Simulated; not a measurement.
# Ni4CeCd, a composed functional: a self-consistent calculation at fixed positions

Program: an electronic-structure code (development build), plane waves with its own PAW datasets. The cell is strained, with displaced atoms. It was generated, and needn't be a real material.

## Input

Lengths are in Å, energies in eV and positions fractional. Keys for the starting density, mixing and convergence are left out.

```yaml
crystal:
  lattice:
    - [-0.013736, 3.634064, 3.673933]
    - [3.611826, 0.000759, 3.659438]
    - [3.580128, 3.587871, 0.032457]
  atoms:
    - { symbol: Ni, position: [0.648209, 0.604107, 0.696923] }
    - { symbol: Ni, position: [0.171467, 0.607982, 0.623664] }
    - { symbol: Ni, position: [0.661151, 0.620311, 0.130905] }
    - { symbol: Ni, position: [0.624442, 0.068195, 0.677439] }
    - { symbol: Ce, position: [0.234703, 0.299266, 0.1645] }
    - { symbol: Cd, position: [0.937822, 0.995712, 0.015933] }
kpoints:
  mp_grid: { grid: [3, 3, 3], shift: [0, 0, 0] }
magnetization:
  spin_polarized: false
scf:
  occupations: { method: fermi_dirac, width: 0.0377 }
hamiltonian:
  pseudopotentials: { kind: paw }
  xc: { exchange: pbe, correlation: pbe, exx: { coeff: 0.191 } }
basis:
  ecutwfc: 420
```

## Result

The hybrid ran on the mesh above. Its free energy and density were then corrected to a 4×4×4 mesh, by adding the change that a PBE run showed between the two meshes.

- Free energy: -38186.7847 eV per cell, -6364.4641 eV per atom (its zero depends on the PAW datasets)
- Valence electrons: 104
- k-points at the start of the run: 14
- Spin: not polarised

Electrons near each atom are the smooth valence density's integral over a sphere (radii in Å: Ni 1.38, Ce 1.40, Cd 1.40). The spheres may overlap, only waves up to 11 Å⁻¹ are summed, and the values aren't ionic charges.

| Atom | Electrons |
|---|---|
| Ni 1 | 17.76 |
| Ni 2 | 17.75 |
| Ni 3 | 17.84 |
| Ni 4 | 17.74 |
| Ce 5 | 9.50 |
| Cd 6 | 18.91 |

Long-wave Fourier components of the smooth valence density, as its integral over the cell times exp(-iG·r), in electrons:

| h k l | d, Å | Re | Im |
|---|---|---|---|
| 1 0 0 | 4.210 | -5.63 | 22.0 |
| 1 1 1 | 4.188 | -8.87 | -11.7 |
| 0 1 0 | 4.188 | -7.71 | 17.1 |
| 0 0 1 | 4.139 | 7.16 | 20.5 |
| 1 1 0 | 3.650 | 2.30 | 6.50 |
| 1 0 1 | 3.610 | 4.63 | 2.99 |
| 0 1 1 | 3.603 | 5.99 | -1.59 |
| 2 1 1 | 2.584 | 14.4 | 16.9 |
| 1 2 1 | 2.571 | 15.8 | 0.03 |
| 1 -1 0 | 2.566 | 14.9 | 8.12 |
| 1 0 -1 | 2.558 | 12.8 | 18.2 |
| 0 1 -1 | 2.550 | 14.5 | -1.49 |
| 1 1 2 | 2.534 | 18.2 | 12.4 |
| 2 2 1 | 2.205 | 22.6 | -10.1 |

This state isn't known to be the ground state.
